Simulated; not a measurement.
# La2Co2O2P2, r2SCAN with spin-orbit coupling: a self-consistent calculation at fixed positions

Program: an electronic-structure code (development build), plane waves with its own PAW datasets. The cell is a known structure type with other elements put in, then strained and with its atoms displaced. It was generated, and needn't be a real material.

## Input

Lengths are in Å, energies in eV and positions fractional. Keys for the starting density, mixing and convergence are left out.

```yaml
crystal:
  lattice:
    - [4.143896, -0.009087, 0.000316]
    - [-0.009087, 4.169108, -0.001668]
    - [0.000633, -0.003339, 8.310603]
  atoms:
    - { symbol: La, position: [0.246811, 0.245847, 0.159901] }
    - { symbol: La, position: [0.77372, 0.738109, 0.865863] }
    - { symbol: Co, position: [0.735039, 0.24855, 0.515525], spin: 3, spin_axis: [1.0, -0.00219, 8.0e-05] }
    - { symbol: Co, position: [0.278683, 0.718877, 0.516623], spin: 3, spin_axis: [1.0, -0.00219, 8.0e-05] }
    - { symbol: O, position: [0.731663, 0.276623, 0.9949] }
    - { symbol: O, position: [0.237487, 0.748841, 0.000293] }
    - { symbol: P, position: [0.236334, 0.20106, 0.647668] }
    - { symbol: P, position: [0.743109, 0.766615, 0.387978] }
kpoints:
  mp_grid: { grid: [4, 4, 2], shift: [0.0, 0.0, 0.5] }
magnetization:
  noncollinear: true
  spin_orbit: true
scf:
  occupations: { method: fermi_dirac }
hamiltonian:
  pseudopotentials: { kind: paw_fr }
  xc: r2scan
basis:
  ecutwfc: 500
```

## Result

- Free energy: -25426.9908 eV per cell, -3178.3738 eV per atom (its zero depends on the PAW datasets)
- Energy extrapolated to zero smearing: -25426.9395 eV per cell
- Valence electrons: 78
- k-points at the start of the run: 32
- Spin: spinor wavefunctions
- Total spin moment of the cell: about (1.6, 0.0, 0.0) μB

Electrons near each atom are the smooth valence density's integral over a sphere (radii in Å: La 1.40, Co 1.39, O 0.95, P 1.39). The spheres may overlap, only waves up to 11 Å⁻¹ are summed, and the values aren't ionic charges. The spin moments are the program's own, under a smooth weight round each atom that overlaps its neighbours', so an atom can show some of a neighbour's spin and they needn't add up to the total.

| Atom | Electrons | Spin moment (x, y, z), μB |
|---|---|---|
| La 1 | 8.11 | 0.00, 0.00, 0.00 |
| La 2 | 8.31 | 0.00, 0.00, 0.00 |
| Co 3 | 16.78 | 0.79, 0.00, 0.00 |
| Co 4 | 16.80 | 0.82, 0.00, 0.00 |
| O 5 | 5.73 | 0.00, 0.00, 0.00 |
| O 6 | 5.73 | 0.00, 0.00, 0.00 |
| P 7 | 4.62 | 0.01, 0.00, 0.00 |
| P 8 | 4.71 | 0.01, 0.00, 0.00 |

Long-wave Fourier components of the smooth valence density, as its integral over the cell times exp(-iG·r), in electrons:

| h k l | d, Å | Re | Im |
|---|---|---|---|
| 0 0 1 | 8.311 | -15.4 | 3.26 |
| 0 1 0 | 4.169 | -2.67 | -0.03 |
| 0 0 2 | 4.155 | 35.1 | -4.73 |
| 1 0 0 | 4.144 | -2.97 | 0.15 |
| 0 1 -1 | 3.728 | 5.67 | 0.84 |
| 0 1 1 | 3.725 | -4.10 | 0.34 |
| 1 0 1 | 3.709 | -0.78 | 0.43 |
| 1 0 -1 | 3.708 | 9.08 | -0.29 |
| 1 -1 0 | 2.946 | -21.9 | 0.95 |
| 0 1 -2 | 2.944 | 6.97 | 1.96 |
| 0 1 2 | 2.942 | -13.3 | 1.45 |
| 1 0 2 | 2.934 | -14.7 | 3.01 |
| 1 0 -2 | 2.934 | 7.32 | 1.13 |
| 1 1 0 | 2.933 | 22.9 | 1.17 |

This state isn't known to be the ground state.
